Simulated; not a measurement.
# Co4Sm2, PBE: a self-consistent calculation at fixed positions

Program: an electronic-structure code (development build), plane waves with its own PAW datasets. The cell is a known structure type with other elements put in, at an estimated volume. It was generated, and needn't be a real material.

## Input

Lengths are in Å, energies in eV and positions fractional. Keys for the starting density, mixing and convergence are left out.

```yaml
crystal:
  lattice:
    - [0.0, 3.659976, 3.659976]
    - [3.659976, 0.0, 3.659976]
    - [3.659976, 3.659976, 0.0]
  atoms:
    - { symbol: Co, position: [0.625, 0.625, 0.625] }
    - { symbol: Co, position: [0.125, 0.625, 0.625] }
    - { symbol: Co, position: [0.625, 0.625, 0.125] }
    - { symbol: Co, position: [0.625, 0.125, 0.625] }
    - { symbol: Sm, position: [0.0, 0.0, 0.0] }
    - { symbol: Sm, position: [0.25, 0.25, 0.25] }
kpoints:
  mp_grid: { grid: [4, 4, 4], shift: [0.0, 0.0, 0.0] }
magnetization:
  spin_polarized: false
scf:
  occupations: { method: gaussian, width: 0.0147 }
  lower_state_search: "off"
hamiltonian:
  pseudopotentials: { kind: paw }
  xc: pbe
basis:
  ecutwfc: 420
```

## Result

- Free energy: -36984.9049 eV per cell, -6164.1508 eV per atom (its zero depends on the PAW datasets)
- Energy extrapolated to zero smearing: -36984.9013 eV per cell
- Valence electrons: 100
- k-points at the start of the run: 8
- Spin: not polarised

Electrons near each atom are the smooth valence density's integral over a sphere (radii in Å: Co 1.39, Sm 1.40). The spheres may overlap, only waves up to 11 Å⁻¹ are summed, and the values aren't ionic charges.

| Atom | Electrons |
|---|---|
| Co 1 | 16.65 |
| Co 2 | 16.65 |
| Co 3 | 16.65 |
| Co 4 | 16.65 |
| Sm 5 | 13.90 |
| Sm 6 | 13.90 |

Long-wave Fourier components of the smooth valence density, as its integral over the cell times exp(-iG·r), in electrons:

| h k l | d, Å | Re | Im |
|---|---|---|---|
| 0 1 0 | 4.226 | -9.12 | 9.12 |
| 1 0 0 | 4.226 | -9.12 | 9.12 |
| 0 0 1 | 4.226 | -9.12 | 9.12 |
| 1 1 1 | 4.226 | -9.12 | -9.12 |
| 1 -1 0 | 2.588 | 14.6 | 0.00 |
| 0 1 -1 | 2.588 | 14.6 | 0.00 |
| 1 0 -1 | 2.588 | 14.6 | 0.00 |
| 1 2 1 | 2.588 | 14.6 | 0.00 |
| 2 1 1 | 2.588 | 14.6 | 0.00 |
| 1 1 2 | 2.588 | 14.6 | 0.00 |
| 0 2 1 | 2.207 | 20.6 | 20.6 |
| 2 0 1 | 2.207 | 20.6 | 20.6 |
| 0 1 2 | 2.207 | 20.6 | 20.6 |
| 1 0 2 | 2.207 | 20.6 | 20.6 |

This state isn't known to be the ground state.
